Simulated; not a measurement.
# N4H8MnCl2, a composed functional: a self-consistent calculation at fixed positions

Program: an electronic-structure code (development build), plane waves with its own PAW datasets. The cell is strained, with displaced atoms. It was generated, and needn't be a real material.

## Input

Lengths are in Å, energies in eV and positions fractional. Keys for the starting density, mixing and convergence are left out.

```yaml
crystal:
  lattice:
    - [4.844378, 4.098409, 0.030704]
    - [4.741841, -3.982174, -0.006405]
    - [1.199303, -0.004476, -4.207657]
  atoms:
    - { symbol: "N", position: [0.24894, 0.835594, 0.604916] }
    - { symbol: "N", position: [0.155531, 0.77163, 0.39425] }
    - { symbol: "N", position: [0.73655, 0.155603, 0.365203] }
    - { symbol: "N", position: [0.86411, 0.223646, 0.607196] }
    - { symbol: H, position: [0.340558, 0.989401, 0.438465] }
    - { symbol: H, position: [0.024174, 0.643455, 0.57491] }
    - { symbol: H, position: [0.67871, 0.016494, 0.535004] }
    - { symbol: H, position: [0.99737, 0.333159, 0.486552] }
    - { symbol: Mn, position: [0.99484, 0.009928, 0.996347] }
    - { symbol: Cl, position: [0.286165, 0.278884, 0.998522] }
    - { symbol: Cl, position: [0.724752, 0.725934, 0.98871] }
    - { symbol: H, position: [0.361627, 0.760024, 0.696955] }
    - { symbol: H, position: [0.273852, 0.655054, 0.306574] }
    - { symbol: H, position: [0.61949, 0.293454, 0.275805] }
    - { symbol: H, position: [0.751719, 0.378855, 0.684527] }
kpoints:
  mp_grid: { grid: [3, 3, 4], shift: [0.5, 0.5, 0.5] }
magnetization:
  spin_polarized: false
scf:
  occupations: { method: fermi_dirac, width: 0.0125 }
  lower_state_search: "off"
hamiltonian:
  pseudopotentials: { kind: paw }
  xc: { exchange: rpw86, correlation: pbe }
basis:
  ecutwfc: 420
```

## Result

- Free energy: -7795.9029 eV per cell, -519.7269 eV per atom (its zero depends on the PAW datasets)
- Energy extrapolated to zero smearing: -7795.8929 eV per cell
- Valence electrons: 57
- k-points at the start of the run: 18
- Spin: not polarised

Electrons near each atom are the smooth valence density's integral over a sphere (radii in Å: N 1.02, H 0.66, Mn 1.40, Cl 1.28). The spheres may overlap, only waves up to 11 Å⁻¹ are summed, and the values aren't ionic charges.

| Atom | Electrons |
|---|---|
| N 1 | 5.60 |
| N 2 | 5.44 |
| N 3 | 5.12 |
| N 4 | 5.03 |
| H 5 | 0.68 |
| H 6 | 0.63 |
| H 7 | 0.85 |
| H 8 | 0.76 |
| Mn 9 | 14.08 |
| Cl 10 | 6.16 |
| Cl 11 | 6.16 |
| H 12 | 1.20 |
| H 13 | 0.96 |
| H 14 | 0.81 |
| H 15 | 0.74 |

Long-wave Fourier components of the smooth valence density, as its integral over the cell times exp(-iG·r), in electrons:

| h k l | d, Å | Re | Im |
|---|---|---|---|
| 1 0 0 | 6.158 | 16.0 | 0.01 |
| 0 1 0 | 5.999 | 17.2 | -0.63 |
| 1 1 0 | 4.612 | 17.8 | -0.02 |
| 0 0 1 | 4.211 | 6.48 | 0.29 |
| 1 -1 0 | 4.039 | 5.71 | 1.14 |
| 1 0 1 | 3.798 | 6.68 | 2.44 |
| 0 1 1 | 3.789 | 5.50 | -1.50 |
| 1 1 1 | 3.641 | 0.14 | -0.14 |
| 1 0 -1 | 3.223 | 5.19 | 0.15 |
| 0 1 -1 | 3.183 | 6.10 | -0.99 |
| 2 0 0 | 3.079 | -5.49 | 0.88 |
| 0 2 0 | 3.000 | -6.14 | -1.16 |
| 1 -1 -1 | 2.928 | 26.9 | -0.15 |
| 1 -1 1 | 2.902 | 25.1 | 1.64 |

This state isn't known to be the ground state.
